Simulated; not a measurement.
# NdIr2Sn2, r2SCAN: a self-consistent calculation at fixed positions

Program: an electronic-structure code (development build), plane waves with its own PAW datasets. The cell is a known structure type with other elements put in, at an estimated volume. It was generated, and needn't be a real material.

## Input

Lengths are in Å, energies in eV and positions fractional. Keys for the starting density, mixing and convergence are left out.

```yaml
crystal:
  lattice:
    - [0.0, 4.452275, 0.0]
    - [4.452275, 0.0, 0.0]
    - [2.226138, 2.226138, -5.554891]
  atoms:
    - { symbol: Nd, position: [0.0, 0.0, 0.0] }
    - { symbol: Ir, position: [0.75, 0.25, 0.5] }
    - { symbol: Ir, position: [0.25, 0.75, 0.5] }
    - { symbol: Sn, position: [0.3755, 0.3755, 0.249] }
    - { symbol: Sn, position: [0.6245, 0.6245, 0.751] }
kpoints:
  mp_grid: { grid: [4, 4, 3], shift: [0.0, 0.0, 0.5] }
magnetization:
  spin_polarized: false
scf:
  occupations: { method: fermi_dirac }
  lower_state_search: standard
hamiltonian:
  pseudopotentials: { kind: paw }
  xc: r2scan
basis:
  ecutwfc: 500
```

## Result

- Free energy: -43319.7063 eV per cell, -8663.9413 eV per atom (its zero depends on the PAW datasets)
- Energy extrapolated to zero smearing: -43319.5193 eV per cell
- Valence electrons: 76
- k-points at the start of the run: 26 (the crystal's symmetry wasn't imposed)
- Spin: not polarised

Electrons near each atom are the smooth valence density's integral over a sphere (radii in Å: Nd 1.40, Ir 1.40, Sn 1.40). The spheres may overlap, only waves up to 11 Å⁻¹ are summed, and the values aren't ionic charges.

| Atom | Electrons |
|---|---|
| Nd 1 | 11.43 |
| Ir 2 | 15.97 |
| Ir 3 | 15.97 |
| Sn 4 | 12.59 |
| Sn 5 | 12.59 |

Long-wave Fourier components of the smooth valence density, as its integral over the cell times exp(-iG·r), in electrons:

| h k l | d, Å | Re | Im |
|---|---|---|---|
| 0 0 1 | 5.555 | -18.0 | 0.00 |
| 0 1 1 | 4.133 | -5.52 | 0.00 |
| 1 0 1 | 4.133 | -5.52 | 0.00 |
| 0 1 0 | 4.133 | -5.52 | 0.00 |
| 1 0 0 | 4.133 | -5.52 | 0.00 |
| 1 -1 0 | 3.148 | 2.89 | 0.00 |
| 1 1 1 | 3.148 | 2.89 | 0.00 |
| 0 1 2 | 2.847 | 17.0 | 0.00 |
| 1 0 2 | 2.847 | 17.0 | 0.00 |
| 0 1 -1 | 2.847 | 17.0 | 0.00 |
| 1 0 -1 | 2.847 | 16.9 | 0.00 |
| 0 0 2 | 2.777 | 8.75 | 0.00 |
| 1 1 2 | 2.739 | 23.9 | 0.00 |
| 1 -1 1 | 2.739 | 23.9 | 0.00 |

This state isn't known to be the ground state.
